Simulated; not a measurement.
# PbTiO3, PBE: a self-consistent calculation at fixed positions

Program: an electronic-structure code (development build), plane waves with its own PAW datasets. The cell is strained, with displaced atoms. It was generated, and needn't be a real material.

## Input

Lengths are in Å, energies in eV and positions fractional. Keys for the starting density, mixing and convergence are left out.

```yaml
crystal:
  lattice:
    - [4.029149, 0.003618, 0.027073]
    - [0.003618, 3.99019, -0.029149]
    - [0.027524, -0.029634, 3.992738]
  atoms:
    - { symbol: Pb, position: [0.978182, 0.995362, 0.055153] }
    - { symbol: Ti, position: [0.478297, 0.454461, 0.514588] }
    - { symbol: O, position: [0.509313, 0.507057, 0.078414] }
    - { symbol: O, position: [0.51249, 0.986209, 0.536714] }
    - { symbol: O, position: [0.013665, 0.512869, 0.543474] }
kpoints:
  mp_grid: { grid: [5, 5, 5], shift: [0.5, 0.0, 0.5] }
magnetization:
  spin_polarized: false
scf:
  occupations: { method: fermi_dirac }
  lower_state_search: "off"
hamiltonian:
  pseudopotentials: { kind: paw }
  xc: pbe
basis:
  ecutwfc: 420
```

## Result

- Free energy: -16112.1355 eV per cell, -3222.4271 eV per atom (its zero depends on the PAW datasets)
- Energy extrapolated to zero smearing: -16112.1355 eV per cell
- Valence electrons: 44
- k-points at the start of the run: 63
- Spin: not polarised

Electrons near each atom are the smooth valence density's integral over a sphere (radii in Å: Pb 1.40, Ti 1.40, O 0.95). The spheres may overlap, only waves up to 11 Å⁻¹ are summed, and the values aren't ionic charges.

| Atom | Electrons |
|---|---|
| Pb 1 | 11.76 |
| Ti 2 | 12.12 |
| O 3 | 5.72 |
| O 4 | 5.68 |
| O 5 | 5.67 |

Long-wave Fourier components of the smooth valence density, as the integral over the cell of the density times exp(-iG·r), in electrons:

| h k l | d, Å | Re | Im |
|---|---|---|---|
| 1 0 0 | 4.029 | -4.38 | 0.35 |
| 0 0 1 | 3.992 | -5.23 | -2.29 |
| 0 1 0 | 3.990 | -4.03 | -1.09 |
| 1 0 1 | 2.855 | 10.2 | 1.39 |
| 0 1 -1 | 2.843 | 9.15 | 2.67 |
| 1 1 0 | 2.838 | 8.87 | 4.25 |
| 1 -1 0 | 2.832 | 9.44 | 0.40 |
| 1 0 -1 | 2.817 | 8.93 | 2.78 |
| 0 1 1 | 2.801 | 9.33 | 0.54 |
| 1 -1 1 | 2.332 | 9.86 | -4.15 |
| 1 1 -1 | 2.314 | 10.3 | 2.48 |
| 1 1 1 | 2.312 | 9.76 | -7.28 |
| 1 -1 -1 | 2.288 | 9.40 | 5.53 |
| 2 0 0 | 2.014 | 17.9 | 1.09 |

This state isn't known to be the ground state.
